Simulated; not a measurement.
# RbZn4Hf3, a composed functional +U: a self-consistent calculation at fixed positions

Program: an electronic-structure code (development build), plane waves with its own PAW datasets. The cell is a known structure type with other elements put in, at an estimated volume. It was generated, and needn't be a real material.

## Input

Lengths are in Å, energies in eV and positions fractional. Keys for the starting density, mixing and convergence are left out.

```yaml
crystal:
  lattice:
    - [4.115231, 0.0, 0.0]
    - [0.0, 4.115231, 0.0]
    - [0.0, 0.0, 10.207735]
  atoms:
    - { symbol: Rb, position: [0.0, 0.0, 0.5] }
    - { symbol: Zn, position: [0.0, 0.5, 0.15773] }
    - { symbol: Zn, position: [0.5, 0.0, 0.15773] }
    - { symbol: Zn, position: [0.0, 0.5, 0.84227] }
    - { symbol: Zn, position: [0.5, 0.0, 0.84227] }
    - { symbol: Hf, position: [0.5, 0.5, 0.28642] }
    - { symbol: Hf, position: [0.5, 0.5, 0.71358] }
    - { symbol: Hf, position: [0.0, 0.0, 0.0] }
kpoints:
  mp_grid: { grid: [5, 5, 2], shift: [0.5, 0.5, 0.5] }
magnetization:
  spin_polarized: false
scf:
  occupations: { method: fermi_dirac }
  lower_state_search: "off"
hamiltonian:
  pseudopotentials: { kind: paw }
  xc: { exchange: { pbe: 0.77, rpbe: 0.23 }, correlation: lyp }
  hubbard:
    projectors: all-electron-ortho-atomic
    sites: [{ species: Hf, l: d, u_eff: 6.2 }]
basis:
  ecutwfc: 420
```

## Result

- Free energy: -63661.3016 eV per cell, -7957.6627 eV per atom (its zero depends on the PAW datasets)
- Energy extrapolated to zero smearing: -63661.2371 eV per cell
- Valence electrons: 135
- k-points at the start of the run: 6
- Spin: not polarised

Electrons near each atom are the smooth valence density's integral over a sphere (radii in Å: Rb 1.40, Zn 1.40, Hf 1.40). The spheres may overlap, only waves up to 11 Å⁻¹ are summed, and the values aren't ionic charges.

| Atom | Electrons |
|---|---|
| Rb 1 | 7.51 |
| Zn 2 | 11.85 |
| Zn 3 | 11.85 |
| Zn 4 | 11.85 |
| Zn 5 | 11.85 |
| Hf 6 | 24.13 |
| Hf 7 | 24.13 |
| Hf 8 | 24.33 |

Eigenvalues of the Hubbard occupation matrices (for one spin):

- Hf 6 5d: 0.15 0.17 0.23 0.23 0.86
- Hf 7 5d: 0.15 0.17 0.23 0.23 0.86
- Hf 8 5d: 0.12 0.20 0.44 0.64 0.64

Long-wave Fourier components of the smooth valence density, as its integral over the cell times exp(-iG·r), in electrons:

| h k l | d, Å | Re | Im |
|---|---|---|---|
| 0 0 1 | 10.208 | 30.8 | 0.00 |
| 0 0 2 | 5.104 | -27.8 | 0.00 |
| 0 1 0 | 4.115 | -14.6 | 0.00 |
| 1 0 0 | 4.115 | -14.6 | 0.00 |
| 0 1 1 | 3.817 | 23.5 | 0.00 |
| 0 1 -1 | 3.817 | 23.5 | 0.00 |
| 1 0 1 | 3.817 | 23.5 | 0.00 |
| 1 0 -1 | 3.817 | 23.5 | 0.00 |
| 0 0 3 | 3.403 | 2.02 | 0.00 |
| 0 1 2 | 3.204 | 55.1 | 0.00 |
| 0 1 -2 | 3.204 | 55.1 | 0.00 |
| 1 0 2 | 3.204 | 55.1 | 0.00 |
| 1 0 -2 | 3.204 | 55.1 | 0.00 |
| 1 1 0 | 2.910 | 21.5 | 0.00 |

This state isn't known to be the ground state.
